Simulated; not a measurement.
# CuCl2Ca2O2, a composed functional: a self-consistent calculation at fixed positions

Program: an electronic-structure code (development build), plane waves with its own PAW datasets. The cell is strained, with displaced atoms. It was generated, and needn't be a real material.

## Input

Lengths are in Å, energies in eV and positions fractional. Keys for the starting density, mixing and convergence are left out.

```yaml
crystal:
  lattice:
    - [0.091003, 3.633017, 0.081704]
    - [3.874725, 0.091003, 0.034156]
    - [1.916495, 1.703249, -7.156275]
  atoms:
    - { symbol: Cu, position: [0.485746, 0.510853, 0.996158] }
    - { symbol: Cl, position: [0.327223, 0.305215, 0.370682] }
    - { symbol: Cl, position: [0.67576, 0.670006, 0.640073] }
    - { symbol: Ca, position: [0.090412, 0.111911, 0.78963] }
    - { symbol: Ca, position: [0.920203, 0.891668, 0.198973] }
    - { symbol: O, position: [0.487073, 0.003281, 0.999264] }
    - { symbol: O, position: [0.010104, 0.504533, 0.016381] }
kpoints:
  mp_grid: { grid: [5, 5, 3], shift: [0.0, 0.5, 0.0] }
magnetization:
  spin_polarized: false
scf:
  occupations: { method: fermi_dirac }
  lower_state_search: "off"
hamiltonian:
  pseudopotentials: { kind: paw }
  xc: { exchange: { slater: 0.76, rpbe: 0.24 }, correlation: lda }
total_charge: 1
basis:
  ecutwfc: 420
```

## Result

- Free energy: -13414.1466 eV per cell, -1916.3067 eV per atom (its zero depends on the PAW datasets)
- Energy extrapolated to zero smearing: -13414.0977 eV per cell
- Valence electrons: 64
- k-points at the start of the run: 38
- Spin: not polarised

Electrons near each atom are the smooth valence density's integral over a sphere (radii in Å: Cu 1.40, Cl 1.28, Ca 1.40, O 0.95). The spheres may overlap, only waves up to 11 Å⁻¹ are summed, and the values aren't ionic charges.

| Atom | Electrons |
|---|---|
| Cu 1 | 19.68 |
| Cl 2 | 6.14 |
| Cl 3 | 6.17 |
| Ca 4 | 8.53 |
| Ca 5 | 8.62 |
| O 6 | 5.67 |
| O 7 | 5.75 |

Long-wave Fourier components of the smooth valence density, as its integral over the cell times exp(-iG·r), in electrons:

| h k l | d, Å | Re | Im |
|---|---|---|---|
| 0 0 1 | 7.208 | 26.0 | 0.29 |
| 0 1 0 | 3.754 | -9.09 | 0.69 |
| 0 1 1 | 3.723 | -8.27 | 1.38 |
| 0 0 2 | 3.604 | 13.3 | -0.92 |
| 1 0 0 | 3.555 | -8.20 | -2.42 |
| 1 0 1 | 3.482 | -9.03 | -2.82 |
| 0 1 -1 | 3.039 | -12.0 | 1.90 |
| 0 1 2 | 2.991 | -10.9 | 1.13 |
| 1 0 -1 | 2.958 | -10.3 | -0.71 |
| 1 0 2 | 2.836 | -12.7 | -4.18 |
| 1 1 1 | 2.712 | 21.6 | 1.28 |
| 1 -1 0 | 2.586 | 20.3 | 1.15 |
| 1 1 0 | 2.576 | 5.38 | 0.04 |
| 1 1 2 | 2.502 | 4.11 | 1.86 |

This state isn't known to be the ground state.
